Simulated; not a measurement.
# Ni5Nd, r2SCAN: a self-consistent calculation at fixed positions

Program: an electronic-structure code (development build), plane waves with its own PAW datasets. The cell matches entry 1538619 of the Crystallography Open Database, at 1.032 times its volume per atom.

## Input

Lengths are in Å, energies in eV and positions fractional. Keys for the starting density, mixing and convergence are left out.

```yaml
crystal:
  lattice:
    - [5.01147275, 0.0, 0.0]
    - [-2.50573638, 4.34006675, 0.0]
    - [0.0, 0.0, 4.07182161]
  atoms:
    - { symbol: Ni, position: [0.3333, 0.6667, 0.0] }
    - { symbol: Ni, position: [0.6666, 0.3333, 0.0] }
    - { symbol: Ni, position: [0.5, 0.0, 0.5] }
    - { symbol: Ni, position: [0.5, 0.5, 0.5] }
    - { symbol: Ni, position: [0.0, 0.5, 0.5] }
    - { symbol: Nd, position: [0.0, 0.0, 0.0] }
kpoints:
  mp_grid: { grid: [4, 4, 5], shift: [0.0, 0.0, 0.5] }
magnetization:
  spin_polarized: true
scf:
  occupations: { method: methfessel_paxton, width: 0.0998 }
hamiltonian:
  pseudopotentials: { kind: paw }
  xc: r2scan
basis:
  ecutwfc: 500
```

## Result

- Free energy: -36573.0108 eV per cell, -6095.5018 eV per atom (its zero depends on the PAW datasets)
- Energy extrapolated to zero smearing: -36573.0099 eV per cell
- Valence electrons: 104
- k-points at the start of the run: 42 (the crystal's symmetry wasn't imposed)
- Spin: collinear
- Total spin moment of the cell: about -0.9 μB

Electrons near each atom are the smooth valence density's integral over a sphere (radii in Å: Ni 1.38, Nd 1.40). The spheres may overlap, only waves up to 11 Å⁻¹ are summed, and the values aren't ionic charges. The spin moments are the program's own, from other spheres that don't overlap.

| Atom | Electrons | Spin moment, μB |
|---|---|---|
| Ni 1 | 17.74 | 0.52 |
| Ni 2 | 17.74 | 0.52 |
| Ni 3 | 17.79 | 0.61 |
| Ni 4 | 17.80 | 0.61 |
| Ni 5 | 17.80 | 0.61 |
| Nd 6 | 11.53 | -3.17 |

Long-wave Fourier components of the smooth valence density, as its integral over the cell times exp(-iG·r), in electrons:

| h k l | d, Å | Re | Im |
|---|---|---|---|
| 0 1 0 | 4.340 | -21.9 | 0.00 |
| 1 -1 0 | 4.340 | -21.9 | 0.00 |
| 1 0 0 | 4.340 | -21.9 | 0.00 |
| 0 0 1 | 4.072 | -6.36 | 0.00 |
| 0 1 1 | 2.970 | 6.45 | 0.00 |
| 0 1 -1 | 2.970 | 6.45 | 0.00 |
| 1 -1 1 | 2.970 | 6.44 | 0.00 |
| 1 -1 -1 | 2.970 | 6.44 | 0.00 |
| 1 0 1 | 2.970 | 6.44 | 0.00 |
| 1 0 -1 | 2.970 | 6.44 | 0.00 |
| 1 -2 0 | 2.506 | 17.3 | 0.01 |
| 1 1 0 | 2.506 | 17.3 | 0.01 |
| 2 -1 0 | 2.506 | 17.3 | 0.02 |
| 0 2 0 | 2.170 | 26.1 | 0.00 |

This state isn't known to be the ground state. An open f shell has many self-consistent states, and a run often ends in a higher one.
